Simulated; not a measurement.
# Br4In2, r2SCAN: a self-consistent calculation at fixed positions

Program: an electronic-structure code (development build), plane waves with its own PAW datasets. The cell is a known structure type with other elements put in, at an estimated volume. It was generated, and needn't be a real material.

## Input

Lengths are in Å, energies in eV and positions fractional. Keys for the starting density, mixing and convergence are left out.

```yaml
crystal:
  lattice:
    - [1.985314, 3.438664, 0.0]
    - [-1.985314, 3.438664, 0.0]
    - [0.0, 0.0, 12.5157]
  atoms:
    - { symbol: Br, position: [0.3333, 0.3334, 0.0] }
    - { symbol: Br, position: [0.6666, 0.6667, 0.5] }
    - { symbol: In, position: [0.3333, 0.3334, 0.375] }
    - { symbol: In, position: [0.6666, 0.6667, 0.875] }
    - { symbol: Br, position: [0.0, 0.0, 0.25] }
    - { symbol: Br, position: [0.0, 0.0, 0.75] }
kpoints:
  mp_grid: { grid: [5, 5, 2], shift: [0.0, 0.0, 0.0] }
magnetization:
  spin_polarized: false
scf:
  occupations: { method: gaussian, width: 0.2378 }
  lower_state_search: "off"
hamiltonian:
  pseudopotentials: { kind: paw }
  xc: r2scan
basis:
  ecutwfc: 500
```

## Result

- Free energy: -22398.9143 eV per cell, -3733.1524 eV per atom (its zero depends on the PAW datasets)
- Energy extrapolated to zero smearing: -22398.8288 eV per cell
- Valence electrons: 54
- k-points at the start of the run: 18
- Spin: not polarised

Electrons near each atom are the smooth valence density's integral over a sphere (radii in Å: Br 1.40, In 1.40). The spheres may overlap, only waves up to 11 Å⁻¹ are summed, and the values aren't ionic charges.

| Atom | Electrons |
|---|---|
| Br 1 | 6.12 |
| Br 2 | 6.12 |
| In 3 | 11.39 |
| In 4 | 11.39 |
| Br 5 | 6.12 |
| Br 6 | 6.12 |

Long-wave Fourier components of the smooth valence density, as the integral over the cell of the density times exp(-iG·r), in electrons:

| h k l | d, Å | Re | Im |
|---|---|---|---|
| 0 0 2 | 6.258 | 0.00 | 22.1 |
| 0 1 0 | 3.439 | -4.80 | 0.00 |
| 1 0 0 | 3.439 | -4.80 | 0.00 |
| 1 1 0 | 3.439 | -4.79 | 0.00 |
| 0 1 1 | 3.316 | -9.96 | 4.13 |
| 0 1 -1 | 3.316 | 9.96 | 4.13 |
| 1 0 1 | 3.316 | -9.96 | 4.13 |
| 1 0 -1 | 3.316 | 9.96 | 4.13 |
| 1 1 1 | 3.316 | 9.96 | -4.13 |
| 1 1 -1 | 3.316 | -9.96 | -4.13 |
| 0 0 4 | 3.129 | -3.37 | 0.00 |
| 0 1 2 | 3.014 | -8.67 | -7.56 |
| 0 1 -2 | 3.014 | -8.66 | 7.56 |
| 1 0 2 | 3.014 | -8.66 | -7.56 |

This state isn't known to be the ground state.
